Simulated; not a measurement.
# O4YClBi2Au, PBE: a self-consistent calculation at fixed positions

Program: an electronic-structure code (development build), plane waves with its own PAW datasets. The cell is a crystal's, with a point defect. It was generated, and needn't be a real material.

## Input

Lengths are in Å, energies in eV and positions fractional. Keys for the starting density, mixing and convergence are left out.

```yaml
crystal:
  lattice:
    - [3.99043, -0.000761, 0.023186]
    - [-0.000761, 3.944295, 0.03592]
    - [0.053518, 0.082911, 8.981906]
  atoms:
    - { symbol: O, position: [0.517412, 0.978415, 0.842122] }
    - { symbol: O, position: [0.004765, 0.499141, 0.845633] }
    - { symbol: O, position: [0.502781, 0.980554, 0.15703] }
    - { symbol: O, position: [0.99561, 0.501046, 0.163804] }
    - { symbol: "Y", position: [0.019171, 0.995426, 0.007482] }
    - { symbol: Cl, position: [0.992382, 0.997418, 0.500722] }
    - { symbol: Bi, position: [0.501941, 0.507134, 0.725199] }
    - { symbol: Bi, position: [0.510855, 0.48981, 0.284829] }
    - { symbol: Au, position: [0.956133, 0.491644, 0.460807] }
kpoints:
  mp_grid: { grid: [5, 5, 2], shift: [0.0, 0.0, 0.0] }
magnetization:
  spin_polarized: false
scf:
  occupations: { method: fermi_dirac, width: 0.0553 }
  lower_state_search: "off"
hamiltonian:
  pseudopotentials: { kind: paw }
  xc: pbe
basis:
  ecutwfc: 420
```

## Result

- Free energy: -45138.4829 eV per cell, -5015.3870 eV per atom (its zero depends on the PAW datasets)
- Energy extrapolated to zero smearing: -45138.4717 eV per cell
- Valence electrons: 91
- k-points at the start of the run: 26
- Spin: not polarised

Electrons near each atom are the smooth valence density's integral over a sphere (radii in Å: O 0.95, Y 1.40, Cl 1.28, Bi 1.40, Au 1.40). The spheres may overlap, only waves up to 11 Å⁻¹ are summed, and the values aren't ionic charges.

| Atom | Electrons |
|---|---|
| O 1 | 5.66 |
| O 2 | 5.66 |
| O 3 | 5.66 |
| O 4 | 5.68 |
| Y 5 | 8.79 |
| Cl 6 | 7.19 |
| Bi 7 | 12.82 |
| Bi 8 | 13.06 |
| Au 9 | 19.00 |

Long-wave Fourier components of the smooth valence density, as its integral over the cell times exp(-iG·r), in electrons:

| h k l | d, Å | Re | Im |
|---|---|---|---|
| 0 0 1 | 8.980 | -6.23 | -4.78 |
| 0 0 2 | 4.490 | -2.98 | 7.87 |
| 1 0 0 | 3.990 | 5.27 | 4.71 |
| 0 1 0 | 3.944 | -22.6 | 0.66 |
| 1 0 1 | 3.663 | -5.86 | -8.10 |
| 0 1 1 | 3.636 | 17.6 | 4.69 |
| 1 0 -1 | 3.631 | -8.24 | -0.63 |
| 0 1 -1 | 3.587 | 19.7 | -1.49 |
| 1 0 2 | 3.000 | 31.0 | 5.73 |
| 0 0 3 | 2.993 | -16.3 | -8.60 |
| 0 1 2 | 2.990 | 13.7 | -7.85 |
| 1 0 -2 | 2.965 | 34.3 | -2.58 |
| 0 1 -2 | 2.937 | 12.1 | 6.46 |
| 1 -1 0 | 2.806 | -5.33 | -2.15 |

This state isn't known to be the ground state.
